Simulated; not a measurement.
# DyAu2Ge2, PBE: a self-consistent calculation at fixed positions

Program: an electronic-structure code (development build), plane waves with its own PAW datasets. The cell is a known structure type with other elements put in, then strained and with its atoms displaced. It was generated, and needn't be a real material.

## Input

Lengths are in Å, energies in eV and positions fractional. Keys for the starting density, mixing and convergence are left out.

```yaml
crystal:
  lattice:
    - [0.167468, 4.344929, -0.022503]
    - [4.60972, 0.167468, -0.132379]
    - [2.541443, 2.282182, -5.12209]
  atoms:
    - { symbol: Dy, position: [0.991702, 0.986318, 0.990765], spin: 5.0 }
    - { symbol: Au, position: [0.769927, 0.301836, 0.468527], spin: 0.0 }
    - { symbol: Au, position: [0.231872, 0.747858, 0.510443], spin: 0.0 }
    - { symbol: Ge, position: [0.339935, 0.382477, 0.260268], spin: 0.0 }
    - { symbol: Ge, position: [0.610848, 0.633181, 0.755602], spin: 0.0 }
kpoints:
  mp_grid: { grid: [5, 5, 4], shift: [0.0, 0.0, 0.0] }
magnetization:
  spin_polarized: true
scf:
  occupations: { method: fermi_dirac }
hamiltonian:
  pseudopotentials: { kind: paw }
  xc: pbe
basis:
  ecutwfc: 420
```

## Result

- Free energy: -45495.9195 eV per cell, -9099.1839 eV per atom (its zero depends on the PAW datasets)
- Energy extrapolated to zero smearing: -45495.8379 eV per cell
- Valence electrons: 86
- k-points at the start of the run: 51
- Spin: collinear
- Total spin moment of the cell: about 4.5 μB

Electrons near each atom are the smooth valence density's integral over a sphere (radii in Å: Dy 1.40, Au 1.40, Ge 1.40). The spheres may overlap, only waves up to 11 Å⁻¹ are summed, and the values aren't ionic charges. The spin moments are the program's own, from other spheres that don't overlap.

| Atom | Electrons | Spin moment, μB |
|---|---|---|
| Dy 1 | 17.73 | 4.55 |
| Au 2 | 18.09 | 0.00 |
| Au 3 | 18.06 | 0.00 |
| Ge 4 | 13.35 | 0.00 |
| Ge 5 | 13.12 | -0.01 |

Long-wave Fourier components of the smooth valence density, as its integral over the cell times exp(-iG·r), in electrons:

| h k l | d, Å | Re | Im |
|---|---|---|---|
| 0 0 1 | 5.038 | -15.2 | -1.10 |
| 0 1 1 | 4.275 | 0.48 | 3.70 |
| 0 1 0 | 4.091 | -5.64 | 2.86 |
| 1 0 1 | 3.993 | -1.24 | -0.07 |
| 1 0 0 | 3.973 | 3.81 | -1.49 |
| 1 1 1 | 3.277 | 8.56 | 6.14 |
| 1 -1 0 | 3.042 | 8.21 | -0.06 |
| 1 1 2 | 2.808 | 34.4 | 2.36 |
| 0 1 2 | 2.790 | 27.1 | 0.37 |
| 1 1 0 | 2.690 | 30.1 | -1.80 |
| 1 0 2 | 2.664 | 20.5 | 2.21 |
| 1 0 -1 | 2.646 | 19.6 | 3.06 |
| 1 -1 -1 | 2.644 | 30.5 | 0.32 |
| 0 1 -1 | 2.639 | 30.1 | -1.03 |

This state isn't known to be the ground state. An open f shell has many self-consistent states, and a run often ends in a higher one.
